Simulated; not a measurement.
# Hf2Si2Se2, a composed functional: a self-consistent calculation at fixed positions

Program: an electronic-structure code (development build), plane waves with its own PAW datasets. The cell is strained, with displaced atoms. It was generated, and needn't be a real material.

## Input

Lengths are in Å, energies in eV and positions fractional. Keys for the starting density, mixing and convergence are left out.

```yaml
crystal:
  lattice:
    - [3.614655, 0.007788, 0.017983]
    - [0.007788, 3.617019, -0.002341]
    - [0.041217, -0.005366, 8.260544]
  atoms:
    - { symbol: Hf, position: [0.000382, 0.500177, 0.25889] }
    - { symbol: Hf, position: [0.504174, 0.993023, 0.740607] }
    - { symbol: Si, position: [0.99977, 0.985888, 0.995174] }
    - { symbol: Si, position: [0.513423, 0.492445, 0.001201] }
    - { symbol: Se, position: [0.993464, 0.50755, 0.623067] }
    - { symbol: Se, position: [0.489779, 0.986169, 0.3879] }
kpoints:
  mp_grid: { grid: [3, 3, 2], shift: [0, 0, 0] }
magnetization:
  spin_polarized: false
scf:
  occupations: { method: fermi_dirac, width: 0.0191 }
hamiltonian:
  pseudopotentials: { kind: paw }
  xc: { exchange: pbe, correlation: pbe, exx: { coeff: 0.296 } }
basis:
  ecutwfc: 420
```

## Result

The hybrid ran on the mesh above. Its free energy and density were then corrected to a 5×5×2 mesh, by adding the change that a PBE run showed between the two meshes.

- Free energy: -43659.0260 eV per cell, -7276.5043 eV per atom (its zero depends on the PAW datasets)
- Valence electrons: 92
- k-points at the start of the run: 10
- Spin: not polarised

Electrons near each atom are the smooth valence density's integral over a sphere (radii in Å: Hf 1.40, Si 1.40, Se 1.40). The spheres may overlap, only waves up to 11 Å⁻¹ are summed, and the values aren't ionic charges.

| Atom | Electrons |
|---|---|
| Hf 1 | 23.90 |
| Hf 2 | 23.97 |
| Si 3 | 3.59 |
| Si 4 | 3.59 |
| Se 5 | 15.29 |
| Se 6 | 15.26 |

Long-wave Fourier components of the smooth valence density, as its integral over the cell times exp(-iG·r), in electrons:

| h k l | d, Å | Re | Im |
|---|---|---|---|
| 0 0 1 | 8.260 | -18.2 | 0.84 |
| 0 0 2 | 4.130 | -34.3 | -0.20 |
| 0 1 0 | 3.617 | -0.04 | 2.58 |
| 1 0 0 | 3.615 | 0.02 | 0.33 |
| 1 0 1 | 3.324 | -0.76 | -20.8 |
| 0 1 -1 | 3.315 | -0.05 | -22.4 |
| 0 1 1 | 3.312 | -1.09 | 20.1 |
| 1 0 -1 | 3.299 | 1.93 | 21.4 |
| 0 0 3 | 2.753 | 19.3 | -1.21 |
| 1 0 2 | 2.733 | -0.26 | -17.0 |
| 0 1 -2 | 2.723 | 1.71 | -17.2 |
| 0 1 2 | 2.719 | 1.09 | 16.1 |
| 1 0 -2 | 2.707 | -2.53 | 16.1 |
| 1 1 0 | 2.562 | -48.9 | -1.58 |

This state isn't known to be the ground state.
